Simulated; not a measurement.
# Cs3I3O9, a composed functional: a self-consistent calculation at fixed positions

Program: an electronic-structure code (development build), plane waves with its own PAW datasets. The cell is a slab in vacuum. It was generated, and needn't be a real material.

## Input

Lengths are in Å, energies in eV and positions fractional. Keys for the starting density, mixing and convergence are left out.

```yaml
crystal:
  lattice:
    - [4.795564, 0.0, 0.0]
    - [0.054688, 4.835445, 0.0]
    - [0.0, 0.0, 29.45819509]
  atoms:
    - { symbol: Cs, position: [0.333156, 0.314029, 0.37728154] }
    - { symbol: Cs, position: [0.309005, 0.346394, 0.5419402] }
    - { symbol: Cs, position: [0.282839, 0.316619, 0.70439923] }
    - { symbol: I, position: [0.779053, 0.77796, 0.29273587] }
    - { symbol: I, position: [0.831865, 0.768278, 0.45946127] }
    - { symbol: I, position: [0.776964, 0.814732, 0.61515263] }
    - { symbol: O, position: [0.380918, 0.842407, 0.29283533] }
    - { symbol: O, position: [0.40428, 0.842905, 0.45540605] }
    - { symbol: O, position: [0.389213, 0.821312, 0.62342939] }
    - { symbol: O, position: [0.796304, 0.414553, 0.28854449] }
    - { symbol: O, position: [0.788681, 0.383226, 0.45487938] }
    - { symbol: O, position: [0.780252, 0.425456, 0.62222766] }
    - { symbol: O, position: [0.800917, 0.820602, 0.39110059] }
    - { symbol: O, position: [0.815084, 0.835325, 0.55402189] }
    - { symbol: O, position: [0.814277, 0.845025, 0.71145551] }
kpoints:
  mp_grid: { grid: [4, 4, 1], shift: [0.0, 0.0, 0.0] }
magnetization:
  spin_polarized: false
scf:
  occupations: { method: fermi_dirac }
  lower_state_search: "off"
hamiltonian:
  pseudopotentials: { kind: paw }
  xc:
    exchange: { pbe: { weight: 1.0, kappa: 1.176, mu: 0.1103 } }
    correlation: pbesol
efield:
  axis: 3
  dipole_correction: true
  amplitude: 0.165
basis:
  ecutwfc: 420
```

## Result

- Free energy: -44009.9542 eV per cell, -2933.9969 eV per atom (its zero depends on the PAW datasets)
- Energy extrapolated to zero smearing: -44009.7723 eV per cell
- Valence electrons: 132
- k-points at the start of the run: 10
- Spin: not polarised

Electrons near each atom are the smooth valence density's integral over a sphere (radii in Å: Cs 1.40, I 1.40, O 0.95). The spheres may overlap, only waves up to 11 Å⁻¹ are summed, and the values aren't ionic charges.

| Atom | Electrons |
|---|---|
| Cs 1 | 6.68 |
| Cs 2 | 6.69 |
| Cs 3 | 6.67 |
| I 4 | 15.53 |
| I 5 | 15.18 |
| I 6 | 15.76 |
| O 7 | 5.52 |
| O 8 | 5.46 |
| O 9 | 5.61 |
| O 10 | 5.68 |
| O 11 | 5.58 |
| O 12 | 5.60 |
| O 13 | 5.46 |
| O 14 | 5.69 |
| O 15 | 5.26 |

Long-wave Fourier components of the smooth valence density, as its integral over the cell times exp(-iG·r), in electrons:

| h k l | d, Å | Re | Im |
|---|---|---|---|
| 0 0 1 | 29.458 | -85.7 | -7.28 |
| 0 0 2 | 14.729 | 3.24 | -0.70 |
| 0 0 3 | 9.819 | 26.8 | 11.4 |
| 0 0 4 | 7.364 | -1.63 | -1.91 |
| 0 0 5 | 5.892 | -11.8 | -24.6 |
| 0 0 6 | 4.910 | -12.3 | 39.5 |
| 0 1 0 | 4.835 | 4.31 | 42.4 |
| 1 0 0 | 4.795 | 2.25 | 42.4 |
| 0 1 1 | 4.772 | 4.87 | -25.9 |
| 0 1 -1 | 4.772 | -10.3 | -29.9 |
| 1 0 1 | 4.733 | 5.35 | -27.0 |
| 1 0 -1 | 4.733 | -9.47 | -28.2 |
| 0 1 2 | 4.594 | -0.26 | -0.30 |
| 0 1 -2 | 4.594 | -0.61 | 3.94 |

This state isn't known to be the ground state.
